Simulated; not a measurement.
# Ca2H2Cl2, PBE0: a self-consistent calculation at fixed positions

Program: an electronic-structure code (development build), plane waves with its own PAW datasets. The cell is strained, with displaced atoms. It was generated, and needn't be a real material.

## Input

Lengths are in Å, energies in eV and positions fractional. Keys for the starting density, mixing and convergence are left out.

```yaml
crystal:
  lattice:
    - [3.911783, -0.043908, -0.033059]
    - [-0.043908, 3.839787, -0.011452]
    - [-0.058899, -0.020402, 6.959184]
  atoms:
    - { symbol: Ca, position: [0.98466, 0.476669, 0.155032] }
    - { symbol: Ca, position: [0.533281, 0.997066, 0.842831] }
    - { symbol: H, position: [0.018718, 0.003669, 0.011789] }
    - { symbol: H, position: [0.495132, 0.496645, 0.995159] }
    - { symbol: Cl, position: [0.003532, 0.507983, 0.687442] }
    - { symbol: Cl, position: [0.522503, 0.005694, 0.321401] }
kpoints:
  mp_grid: { grid: [3, 3, 2], shift: [0, 0, 0] }
magnetization:
  spin_polarized: false
scf:
  occupations: { method: fermi_dirac }
hamiltonian:
  pseudopotentials: { kind: paw }
  xc: pbe0
basis:
  ecutwfc: 420
```

## Result

The hybrid ran on the mesh above. Its free energy and density were then corrected to a 5×5×3 mesh, by adding the change that a PBE run showed between the two meshes.

- Free energy: -5837.4253 eV per cell, -972.9042 eV per atom (its zero depends on the PAW datasets)
- Valence electrons: 36
- k-points at the start of the run: 10
- Spin: not polarised

Electrons near each atom are the smooth valence density's integral over a sphere (radii in Å: Ca 1.40, H 0.66, Cl 1.28). The spheres may overlap, only waves up to 11 Å⁻¹ are summed, and the values aren't ionic charges.

| Atom | Electrons |
|---|---|
| Ca 1 | 8.44 |
| Ca 2 | 8.42 |
| H 3 | 0.71 |
| H 4 | 0.71 |
| Cl 5 | 6.26 |
| Cl 6 | 6.26 |

Long-wave Fourier components of the smooth valence density, as its integral over the cell times exp(-iG·r), in electrons:

| h k l | d, Å | Re | Im |
|---|---|---|---|
| 0 0 1 | 6.958 | 6.53 | 0.15 |
| 1 0 0 | 3.911 | 0.16 | 2.51 |
| 0 1 0 | 3.839 | 0.07 | -0.83 |
| 0 0 2 | 3.479 | -8.55 | 0.18 |
| 1 0 -1 | 3.434 | 0.28 | 3.25 |
| 1 0 1 | 3.385 | 0.36 | -1.88 |
| 0 1 -1 | 3.370 | 0.93 | -2.94 |
| 0 1 1 | 3.353 | -1.41 | 1.95 |
| 1 -1 0 | 2.771 | -14.9 | 1.61 |
| 1 1 0 | 2.709 | -14.4 | 0.42 |
| 1 0 -2 | 2.622 | 0.70 | 12.5 |
| 0 1 -2 | 2.586 | 0.65 | -12.8 |
| 1 -1 -1 | 2.581 | -1.32 | 0.63 |
| 1 0 2 | 2.578 | -1.02 | -14.1 |

This state isn't known to be the ground state.
